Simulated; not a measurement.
# GdZn5, PBE: a self-consistent calculation at fixed positions

Program: an electronic-structure code (development build), plane waves with its own PAW datasets. The cell is strained, with displaced atoms. It was generated, and needn't be a real material.

## Input

Lengths are in Å, energies in eV and positions fractional. Keys for the starting density, mixing and convergence are left out.

```yaml
crystal:
  lattice:
    - [2.703403, 4.652666, -0.011791]
    - [-2.845808, 4.734884, -0.129361]
    - [0.09206, -0.063812, 4.257117]
  atoms:
    - { symbol: Gd, position: [0.9586, 0.019781, 0.030608] }
    - { symbol: Zn, position: [0.541493, 0.469836, 0.487801] }
    - { symbol: Zn, position: [0.509167, 0.965464, 0.503905] }
    - { symbol: Zn, position: [0.035715, 0.472026, 0.526457] }
    - { symbol: Zn, position: [0.30648, 0.302195, 0.971993] }
    - { symbol: Zn, position: [0.659354, 0.655334, 0.013304] }
kpoints:
  mp_grid: { grid: [4, 4, 4], shift: [0.0, 0.0, 0.0] }
magnetization:
  spin_polarized: false
scf:
  occupations: { method: fermi_dirac }
  lower_state_search: "off"
hamiltonian:
  pseudopotentials: { kind: paw }
  xc: pbe
basis:
  ecutwfc: 420
```

## Result

- Free energy: -25921.5559 eV per cell, -4320.2593 eV per atom (its zero depends on the PAW datasets)
- Energy extrapolated to zero smearing: -25921.1063 eV per cell
- Valence electrons: 78
- k-points at the start of the run: 36
- Spin: not polarised

Electrons near each atom are the smooth valence density's integral over a sphere (radii in Å: Gd 1.40, Zn 1.40). The spheres may overlap, only waves up to 11 Å⁻¹ are summed, and the values aren't ionic charges.

| Atom | Electrons |
|---|---|
| Gd 1 | 15.82 |
| Zn 2 | 11.33 |
| Zn 3 | 11.32 |
| Zn 4 | 11.36 |
| Zn 5 | 11.37 |
| Zn 6 | 11.38 |

Long-wave Fourier components of the smooth valence density, as its integral over the cell times exp(-iG·r), in electrons:

| h k l | d, Å | Re | Im |
|---|---|---|---|
| 0 1 0 | 4.835 | -5.19 | -4.53 |
| 1 0 0 | 4.713 | -5.62 | 3.61 |
| 1 1 0 | 4.691 | -8.16 | -2.89 |
| 0 0 1 | 4.253 | 3.14 | -0.52 |
| 0 1 -1 | 3.278 | 9.96 | 1.74 |
| 1 1 -1 | 3.197 | 10.6 | 5.81 |
| 1 0 1 | 3.191 | 14.6 | 0.92 |
| 1 0 -1 | 3.125 | 8.27 | 1.51 |
| 0 1 1 | 3.114 | 13.2 | -3.70 |
| 1 1 1 | 3.106 | 7.53 | -4.78 |
| 1 -1 0 | 2.772 | 17.2 | 5.12 |
| 1 2 0 | 2.758 | 16.9 | 3.00 |
| 2 1 0 | 2.691 | 16.1 | 14.5 |
| 0 2 0 | 2.417 | 20.1 | 3.91 |

This state isn't known to be the ground state.
